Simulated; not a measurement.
# O4K2F2S2, r2SCAN0: a self-consistent calculation at fixed positions

Program: an electronic-structure code (development build), plane waves with its own PAW datasets. The cell is strained, with displaced atoms. It was generated, and needn't be a real material.

## Input

Lengths are in Å, energies in eV and positions fractional. Keys for the starting density, mixing and convergence are left out.

```yaml
crystal:
  lattice:
    - [6.942416, -0.033168, 0.077585]
    - [-0.026979, 5.614261, 0.057194]
    - [-1.365076, 0.051568, 4.463718]
  atoms:
    - { symbol: O, position: [0.65641, 0.036323, 0.341475] }
    - { symbol: O, position: [0.313501, 0.591483, 0.68467] }
    - { symbol: O, position: [0.304823, 0.968645, 0.625687] }
    - { symbol: O, position: [0.662038, 0.483258, 0.315596] }
    - { symbol: K, position: [0.284789, 0.270241, 0.184685] }
    - { symbol: K, position: [0.711792, 0.754814, 0.797468] }
    - { symbol: F, position: [0.880552, 0.264452, 0.780282] }
    - { symbol: F, position: [0.12179, 0.754066, 0.166215] }
    - { symbol: S, position: [0.812216, 0.191911, 0.391733] }
    - { symbol: S, position: [0.174428, 0.78251, 0.54133] }
kpoints:
  mp_grid: { grid: [2, 2, 3], shift: [0, 0, 0] }
magnetization:
  spin_polarized: false
scf:
  occupations: { method: fermi_dirac }
hamiltonian:
  pseudopotentials: { kind: paw }
  xc: r2scan0
basis:
  ecutwfc: 500
```

## Result

The hybrid ran on the mesh above. Its free energy and density were then corrected to a 3×3×4 mesh, by adding the change that an r2SCAN run showed between the two meshes.

- Free energy: -8785.6466 eV per cell, -878.5647 eV per atom (its zero depends on the PAW datasets)
- Valence electrons: 68
- k-points at the start of the run: 8
- Spin: not polarised

Electrons near each atom are the smooth valence density's integral over a sphere (radii in Å: O 0.95, K 1.40, F 0.96, S 1.32). The spheres may overlap, only waves up to 11 Å⁻¹ are summed, and the values aren't ionic charges.

| Atom | Electrons |
|---|---|
| O 1 | 6.10 |
| O 2 | 5.97 |
| O 3 | 6.14 |
| O 4 | 5.52 |
| K 5 | 7.83 |
| K 6 | 7.84 |
| F 7 | 6.73 |
| F 8 | 6.80 |
| S 9 | 7.17 |
| S 10 | 8.71 |

Long-wave Fourier components of the smooth valence density, as its integral over the cell times exp(-iG·r), in electrons:

| h k l | d, Å | Re | Im |
|---|---|---|---|
| 1 0 0 | 6.662 | -0.18 | -0.98 |
| 0 1 0 | 5.613 | 1.74 | 2.65 |
| 0 0 1 | 4.478 | -8.66 | -1.00 |
| 1 0 -1 | 4.322 | 4.96 | -2.08 |
| 1 -1 0 | 4.300 | -6.52 | 0.20 |
| 1 1 0 | 4.285 | 7.88 | -0.40 |
| 0 1 1 | 3.536 | -11.1 | -0.58 |
| 0 1 -1 | 3.466 | 2.81 | -0.18 |
| 1 -1 -1 | 3.462 | 18.3 | 1.86 |
| 1 1 -1 | 3.389 | -18.7 | 1.89 |
| 2 0 0 | 3.331 | -23.6 | -2.71 |
| 1 0 1 | 3.310 | 3.54 | 1.43 |
| 2 0 -1 | 3.127 | 21.8 | 0.90 |
| 2 -1 0 | 2.869 | -15.1 | 0.91 |

This state isn't known to be the ground state.
